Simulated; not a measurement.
# W2Hg2O8, PBE: a self-consistent calculation at fixed positions

Program: an electronic-structure code (development build), plane waves with its own PAW datasets. The cell matches entry 2012578 of the Crystallography Open Database, at 1.048 times its volume per atom.

## Input

Lengths are in Å, energies in eV and positions fractional. Keys for the starting density, mixing and convergence are left out.

```yaml
crystal:
  lattice:
    - [0.0, 6.102132, 0.0]
    - [5.778751, -3.051066, 0.0]
    - [2.059013, 0.0, -4.803578]
  atoms:
    - { symbol: W, position: [0.1868, 1.0, 0.75] }
    - { symbol: W, position: [0.8132, 0.0, 0.25] }
    - { symbol: Hg, position: [0.5, 0.5, 0.0] }
    - { symbol: Hg, position: [0.0, 0.5, 0.5] }
    - { symbol: O, position: [0.1884, 0.1932, 0.9709] }
    - { symbol: O, position: [0.9952, 0.8068, 0.5291] }
    - { symbol: O, position: [0.8116, 0.8068, 0.0291] }
    - { symbol: O, position: [0.0048, 0.1932, 0.4709] }
    - { symbol: O, position: [0.4811, 0.2302, 0.5277] }
    - { symbol: O, position: [0.2509, 0.7698, 0.9723] }
    - { symbol: O, position: [0.5189, 0.7698, 0.4723] }
    - { symbol: O, position: [0.7491, 0.2302, 0.0277] }
kpoints:
  mp_grid: { grid: [4, 4, 4], shift: [0.0, 0.0, 0.5] }
magnetization:
  spin_polarized: false
scf:
  occupations: { method: fermi_dirac }
  lower_state_search: "off"
hamiltonian:
  pseudopotentials: { kind: paw }
  xc: pbe
basis:
  ecutwfc: 420
```

## Result

- Free energy: -52934.8657 eV per cell, -4411.2388 eV per atom (its zero depends on the PAW datasets)
- Energy extrapolated to zero smearing: -52934.8657 eV per cell
- Valence electrons: 116
- k-points at the start of the run: 20
- Spin: not polarised

Electrons near each atom are the smooth valence density's integral over a sphere (radii in Å: W 1.40, Hg 1.40, O 0.95). The spheres may overlap, only waves up to 11 Å⁻¹ are summed, and the values aren't ionic charges.

| Atom | Electrons |
|---|---|
| W 1 | 13.51 |
| W 2 | 13.51 |
| Hg 3 | 18.52 |
| Hg 4 | 18.52 |
| O 5 | 5.73 |
| O 6 | 5.73 |
| O 7 | 5.73 |
| O 8 | 5.73 |
| O 9 | 5.71 |
| O 10 | 5.71 |
| O 11 | 5.71 |
| O 12 | 5.71 |

Long-wave Fourier components of the smooth valence density, as its integral over the cell times exp(-iG·r), in electrons:

| h k l | d, Å | Re | Im |
|---|---|---|---|
| 0 1 0 | 5.311 | -1.56 | 0.00 |
| 1 0 0 | 5.291 | 12.4 | 0.00 |
| 1 -1 0 | 5.291 | 12.4 | 0.00 |
| 1 0 1 | 3.965 | -5.67 | 0.00 |
| 1 -1 -1 | 3.965 | 5.67 | 0.00 |
| 1 0 -1 | 3.253 | -40.5 | 0.00 |
| 1 -1 1 | 3.253 | 40.5 | 0.00 |
| 1 1 1 | 3.107 | 39.1 | 0.00 |
| 1 -2 -1 | 3.107 | -39.1 | 0.00 |
| 1 1 0 | 3.063 | 8.60 | 0.00 |
| 1 -2 0 | 3.063 | 8.60 | 0.00 |
| 2 -1 0 | 3.051 | -30.2 | 0.00 |
| 0 2 0 | 2.656 | 6.62 | 0.00 |
| 2 0 0 | 2.646 | 15.7 | 0.00 |

This state isn't known to be the ground state.
